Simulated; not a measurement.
# Pd2Cl4, PBEsol +U: a self-consistent calculation at fixed positions

Program: an electronic-structure code (development build), plane waves with its own PAW datasets. The cell is strained, with displaced atoms. It was generated, and needn't be a real material.

## Input

Lengths are in Å, energies in eV and positions fractional. Keys for the starting density, mixing and convergence are left out.

```yaml
crystal:
  lattice:
    - [3.782088, -0.132192, -0.053914]
    - [-0.115885, 3.375551, 0.035145]
    - [-0.155656, 0.115747, 10.929559]
  atoms:
    - { symbol: Pd, position: [0.97969, 0.499634, 0.999041], spin: 1, spin_axis: [-0.08536, 0.17681, 0.98054] }
    - { symbol: Pd, position: [0.536232, 0.995037, 0.502667], spin: 1, spin_axis: [-0.34667, -0.91105, -0.22319] }
    - { symbol: Cl, position: [0.125573, 0.970705, 0.114477] }
    - { symbol: Cl, position: [0.305192, 0.462198, 0.630348] }
    - { symbol: Cl, position: [0.696758, 0.503223, 0.359669] }
    - { symbol: Cl, position: [0.831529, 0.993969, 0.881453] }
kpoints:
  mp_grid: { grid: [5, 5, 2], shift: [0.5, 0.0, 0.5] }
magnetization:
  noncollinear: true
  spin_orbit: false
scf:
  occupations: { method: fermi_dirac }
hamiltonian:
  pseudopotentials: { kind: paw }
  xc: pbesol
  hubbard:
    projectors: all-electron-ortho-atomic
    sites: [{ species: Pd, l: d, u_eff: 1.73 }]
basis:
  ecutwfc: 420
```

## Result

- Free energy: -18057.3511 eV per cell, -3009.5585 eV per atom (its zero depends on the PAW datasets)
- Energy extrapolated to zero smearing: -18057.3474 eV per cell
- Valence electrons: 64
- k-points at the start of the run: 50
- Spin: spinor wavefunctions, with every site's spin moment under 0.01 μB

Electrons near each atom are the smooth valence density's integral over a sphere (radii in Å: Pd 1.40, Cl 1.28). The spheres may overlap, only waves up to 11 Å⁻¹ are summed, and the values aren't ionic charges.

| Atom | Electrons |
|---|---|
| Pd 1 | 17.94 |
| Pd 2 | 17.23 |
| Cl 3 | 6.47 |
| Cl 4 | 6.17 |
| Cl 5 | 6.16 |
| Cl 6 | 6.42 |

Eigenvalues of the Hubbard occupation matrices (spin and orbital together):

- Pd 1 4d: 0.57 0.57 0.98 0.98 0.98 0.98 0.99 0.99 0.99 0.99
- Pd 2 4d: 0.54 0.54 0.98 0.98 0.99 0.99 0.99 0.99 0.99 0.99

Long-wave Fourier components of the smooth valence density, as its integral over the cell times exp(-iG·r), in electrons:

| h k l | d, Å | Re | Im |
|---|---|---|---|
| 0 0 1 | 10.925 | 1.11 | 0.24 |
| 0 0 2 | 5.462 | 30.8 | -0.37 |
| 1 0 0 | 3.774 | 2.55 | 5.43 |
| 0 0 3 | 3.642 | 2.12 | 1.36 |
| 1 0 -1 | 3.598 | 29.8 | 0.04 |
| 1 0 1 | 3.538 | 32.3 | -1.30 |
| 0 1 0 | 3.369 | 0.06 | 0.40 |
| 0 1 1 | 3.237 | -12.8 | 1.29 |
| 0 1 -1 | 3.202 | -14.9 | 0.32 |
| 1 0 -2 | 3.146 | 13.3 | 3.86 |
| 1 0 2 | 3.066 | -10.8 | 3.49 |
| 0 1 2 | 2.893 | 1.13 | -0.04 |
| 0 1 -2 | 2.843 | 1.79 | 0.92 |
| 0 0 4 | 2.731 | 9.91 | -1.49 |

This state isn't known to be the ground state.
